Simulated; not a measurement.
# Ti2Sr2Se6, PBE with spin-orbit coupling: a self-consistent calculation at fixed positions

Program: an electronic-structure code (development build), plane waves with its own PAW datasets. The cell is a known structure type with other elements put in, at an estimated volume. It was generated, and needn't be a real material.

## Input

Lengths are in Å, energies in eV and positions fractional. Keys for the starting density, mixing and convergence are left out.

```yaml
crystal:
  lattice:
    - [3.413706, 5.912711, 0.0]
    - [-3.413706, 5.912711, 0.0]
    - [0.0, 0.0, 5.718385]
  atoms:
    - { symbol: Ti, position: [0.0, 0.0, 0.0] }
    - { symbol: Ti, position: [0.0, 0.0, 0.5] }
    - { symbol: Sr, position: [0.3333, 0.3334, 0.75] }
    - { symbol: Sr, position: [0.6666, 0.6667, 0.25] }
    - { symbol: Se, position: [0.1684, 0.1684, 0.25] }
    - { symbol: Se, position: [0.8316, 0.3368, 0.75] }
    - { symbol: Se, position: [0.6632, 0.1684, 0.25] }
    - { symbol: Se, position: [0.8316, 0.8316, 0.75] }
    - { symbol: Se, position: [0.1684, 0.6632, 0.25] }
    - { symbol: Se, position: [0.3368, 0.8316, 0.75] }
kpoints:
  mp_grid: { grid: [3, 3, 3], shift: [0.0, 0.0, 0.0] }
magnetization:
  noncollinear: true
  spin_orbit: true
scf:
  occupations: { method: fermi_dirac, width: 0.0583 }
hamiltonian:
  pseudopotentials: { kind: paw_fr }
  xc: pbe
basis:
  ecutwfc: 420
```

## Result

- Free energy: -44917.6418 eV per cell, -4491.7642 eV per atom (its zero depends on the PAW datasets)
- Energy extrapolated to zero smearing: -44917.6113 eV per cell
- Valence electrons: 140
- k-points at the start of the run: 8
- Spin: spinor wavefunctions, with every site's spin moment under 0.01 μB

Electrons near each atom are the smooth valence density's integral over a sphere (radii in Å: Ti 1.40, Sr 1.40, Se 1.40). The spheres may overlap, only waves up to 11 Å⁻¹ are summed, and the values aren't ionic charges.

| Atom | Electrons |
|---|---|
| Ti 1 | 11.40 |
| Ti 2 | 11.40 |
| Sr 3 | 7.92 |
| Sr 4 | 7.92 |
| Se 5 | 15.18 |
| Se 6 | 15.18 |
| Se 7 | 15.18 |
| Se 8 | 15.18 |
| Se 9 | 15.18 |
| Se 10 | 15.18 |

Long-wave Fourier components of the smooth valence density, as its integral over the cell times exp(-iG·r), in electrons:

| h k l | d, Å | Re | Im |
|---|---|---|---|
| 0 1 0 | 5.913 | 26.2 | 0.00 |
| 1 0 0 | 5.913 | 26.2 | 0.00 |
| 1 1 0 | 5.913 | 26.2 | 0.00 |
| 0 1 1 | 4.111 | -12.2 | 0.00 |
| 0 1 -1 | 4.111 | 12.2 | 0.00 |
| 1 0 1 | 4.111 | -12.2 | 0.00 |
| 1 0 -1 | 4.111 | 12.2 | 0.00 |
| 1 1 1 | 4.111 | 12.2 | 0.00 |
| 1 1 -1 | 4.111 | -12.2 | 0.00 |
| 1 -1 0 | 3.414 | 2.81 | 0.01 |
| 1 2 0 | 3.414 | 2.81 | 0.00 |
| 2 1 0 | 3.414 | 2.81 | 0.00 |
| 0 2 0 | 2.956 | -22.5 | 0.00 |
| 2 0 0 | 2.956 | -22.5 | 0.00 |

This state isn't known to be the ground state.
